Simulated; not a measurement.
# Co2TaGa, PBEsol: a self-consistent calculation at fixed positions

Program: an electronic-structure code (development build), plane waves with its own PAW datasets. The cell matches entry 1524886 of the Crystallography Open Database, at 1.035 times its volume per atom.

## Input

Lengths are in Å, energies in eV and positions fractional. Keys for the starting density, mixing and convergence are left out.

```yaml
crystal:
  lattice:
    - [0.0, 2.996034, 2.996034]
    - [2.996034, 0.0, 2.996034]
    - [2.996034, 2.996034, 0.0]
  atoms:
    - { symbol: Co, position: [0.25, 0.25, 0.25] }
    - { symbol: Co, position: [0.75, 0.75, 0.75] }
    - { symbol: Ta, position: [0.5, 0.5, 0.5] }
    - { symbol: Ga, position: [0.0, 0.0, 0.0] }
kpoints:
  mp_grid: { grid: [5, 5, 5], shift: [0.0, 0.0, 0.0] }
magnetization:
  spin_polarized: false
scf:
  occupations: { method: fermi_dirac }
  lower_state_search: "off"
hamiltonian:
  pseudopotentials: { kind: paw }
  xc: pbesol
basis:
  ecutwfc: 420
```

## Result

- Free energy: -23737.0120 eV per cell, -5934.2530 eV per atom (its zero depends on the PAW datasets)
- Energy extrapolated to zero smearing: -23736.9285 eV per cell
- Valence electrons: 60
- k-points at the start of the run: 10
- Spin: not polarised

Electrons near each atom are the smooth valence density's integral over a sphere (radii in Å: Co 1.39, Ta 1.40, Ga 1.40). The spheres may overlap, only waves up to 11 Å⁻¹ are summed, and the values aren't ionic charges.

| Atom | Electrons |
|---|---|
| Co 1 | 17.04 |
| Co 2 | 17.04 |
| Ta 3 | 11.36 |
| Ga 4 | 12.49 |

Long-wave Fourier components of the smooth valence density, as the integral over the cell of the density times exp(-iG·r), in electrons:

| h k l | d, Å | Re | Im |
|---|---|---|---|
| 1 1 1 | 3.459 | 2.17 | 0.00 |
| 0 0 1 | 3.459 | 2.17 | 0.00 |
| 0 1 0 | 3.459 | 2.17 | 0.00 |
| 1 0 0 | 3.459 | 2.17 | 0.00 |
| 0 1 1 | 2.996 | -9.66 | 0.00 |
| 1 0 1 | 2.996 | -9.66 | 0.00 |
| 1 1 0 | 2.996 | -9.66 | 0.00 |
| 1 1 2 | 2.119 | 31.1 | 0.00 |
| 1 -1 0 | 2.119 | 31.1 | 0.00 |
| 0 1 -1 | 2.119 | 31.1 | 0.00 |
| 1 0 -1 | 2.119 | 31.1 | 0.00 |
| 1 2 1 | 2.119 | 31.1 | 0.00 |
| 2 1 1 | 2.119 | 31.1 | 0.00 |
| 1 -1 1 | 1.807 | 3.66 | 0.00 |

This state isn't known to be the ground state. Spin polarisation was switched off, and a magnetic state may lie much lower.
